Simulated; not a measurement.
# Br4Be2, Hartree-Fock: a self-consistent calculation at fixed positions

Program: an electronic-structure code (development build), plane waves with its own PAW datasets. The cell is a crystal's, with a point defect. It was generated, and needn't be a real material.

## Input

Lengths are in Å, energies in eV and positions fractional. Keys for the starting density, mixing and convergence are left out.

```yaml
crystal:
  lattice:
    - [-0.017848, -0.083609, 5.838719]
    - [5.644619, 0.099198, -0.017932]
    - [2.923904, 5.414328, -3.006798]
  atoms:
    - { symbol: Br, position: [0.091381, 0.099075, 0.197576] }
    - { symbol: Br, position: [0.883233, 0.90704, 0.755477] }
    - { symbol: Br, position: [0.380408, 0.293841, 0.782278] }
    - { symbol: Be, position: [0.632863, 0.639598, 0.247739] }
    - { symbol: Br, position: [0.227401, 0.018592, 0.987938] }
    - { symbol: Be, position: [0.768004, 0.967127, 0.03046] }
kpoints:
  mp_grid: { grid: [2, 3, 2], shift: [0, 0, 0] }
magnetization:
  spin_polarized: false
scf:
  occupations: { method: fermi_dirac }
hamiltonian:
  pseudopotentials: { kind: paw }
  xc: hf
basis:
  ecutwfc: 420
```

## Result

The hybrid ran on the mesh above. Its free energy and density were then corrected to a 4×4×4 mesh, by adding the change that a PBE run showed between the two meshes.

- Free energy: -11143.5993 eV per cell, -1857.2666 eV per atom (its zero depends on the PAW datasets)
- Valence electrons: 32
- k-points at the start of the run: 8
- Spin: not polarised

Electrons near each atom are the smooth valence density's integral over a sphere (radii in Å: Br 1.40, Be 1.31). The spheres may overlap, only waves up to 11 Å⁻¹ are summed, and the values aren't ionic charges.

| Atom | Electrons |
|---|---|
| Br 1 | 6.53 |
| Br 2 | 6.42 |
| Br 3 | 6.45 |
| Be 4 | 1.20 |
| Br 5 | 7.05 |
| Be 6 | 1.94 |

Long-wave Fourier components of the smooth valence density, as its integral over the cell times exp(-iG·r), in electrons:

| h k l | d, Å | Re | Im |
|---|---|---|---|
| 0 0 1 | 5.319 | 9.30 | 4.53 |
| 1 0 -1 | 5.181 | 2.76 | -1.95 |
| 0 1 1 | 5.058 | 7.08 | -2.39 |
| 1 0 0 | 5.056 | 4.62 | -5.55 |
| 0 1 0 | 4.914 | 12.5 | -4.25 |
| 1 -1 -1 | 4.068 | 1.50 | -6.72 |
| 1 1 0 | 4.046 | 0.13 | 0.00 |
| 1 -1 -2 | 3.304 | -9.64 | -0.85 |
| 1 1 1 | 3.228 | -8.88 | -4.38 |
| 1 1 -1 | 3.212 | 8.99 | -1.77 |
| 1 -1 0 | 3.163 | 10.2 | -3.31 |
| 1 0 -2 | 3.070 | -2.06 | 0.06 |
| 0 1 2 | 3.050 | -0.15 | 0.11 |
| 1 0 1 | 2.992 | -0.06 | -4.93 |

This state isn't known to be the ground state.
